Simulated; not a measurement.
# Si2, PBE: a self-consistent calculation at fixed positions

Program: an electronic-structure code (development build), plane waves with its own PAW datasets. The cell is a crystal's, with a point defect. It was generated, and needn't be a real material.

## Input

Lengths are in Å, energies in eV and positions fractional. Keys for the starting density, mixing and convergence are left out.

```yaml
crystal:
  lattice:
    - [3.709499, 0.084554, -0.000405]
    - [-1.781523, 3.10514, -0.001827]
    - [-0.000437, -0.002531, 4.002985]
  atoms:
    - { symbol: Si, position: [0.351982, 0.669409, 0.504265] }
    - { symbol: Si, position: [0.649116, 0.310216, 0.479752] }
kpoints:
  mp_grid: { grid: [6, 6, 5], shift: [0.0, 0.5, 0.0] }
magnetization:
  spin_polarized: false
scf:
  occupations: { method: fermi_dirac }
  lower_state_search: "off"
hamiltonian:
  pseudopotentials: { kind: paw }
  xc: pbe
basis:
  ecutwfc: 420
```

## Result

- Free energy: -1269.5348 eV per cell, -634.7674 eV per atom (its zero depends on the PAW datasets)
- Energy extrapolated to zero smearing: -1269.5270 eV per cell
- Valence electrons: 8
- k-points at the start of the run: 90
- Spin: not polarised

Electrons near each atom are the smooth valence density's integral over a sphere (radii in Å: Si 1.40). The spheres may overlap, only waves up to 11 Å⁻¹ are summed, and the values aren't ionic charges.

| Atom | Electrons |
|---|---|
| Si 1 | 3.90 |
| Si 2 | 3.90 |

Long-wave Fourier components of the smooth valence density, as its integral over the cell times exp(-iG·r), in electrons:

| h k l | d, Å | Re | Im |
|---|---|---|---|
| 0 0 1 | 4.003 | -3.88 | -0.20 |
| 1 0 0 | 3.260 | -1.69 | 0.01 |
| 0 1 0 | 3.145 | -1.04 | -0.07 |
| 1 -1 0 | 3.131 | -1.14 | 0.08 |
| 1 0 -1 | 2.529 | 0.74 | -0.04 |
| 1 0 1 | 2.527 | 0.85 | 0.04 |
| 0 1 -1 | 2.474 | 0.56 | 0.01 |
| 0 1 1 | 2.471 | 0.44 | 0.05 |
| 1 -1 1 | 2.467 | 0.49 | -0.01 |
| 1 -1 -1 | 2.466 | 0.59 | -0.07 |
| 0 0 2 | 2.002 | 0.40 | 0.04 |
| 1 1 0 | 1.862 | -0.30 | -0.02 |
| 2 -1 0 | 1.853 | -0.29 | 0.02 |
| 1 -2 0 | 1.790 | -0.47 | 0.06 |

This state isn't known to be the ground state.
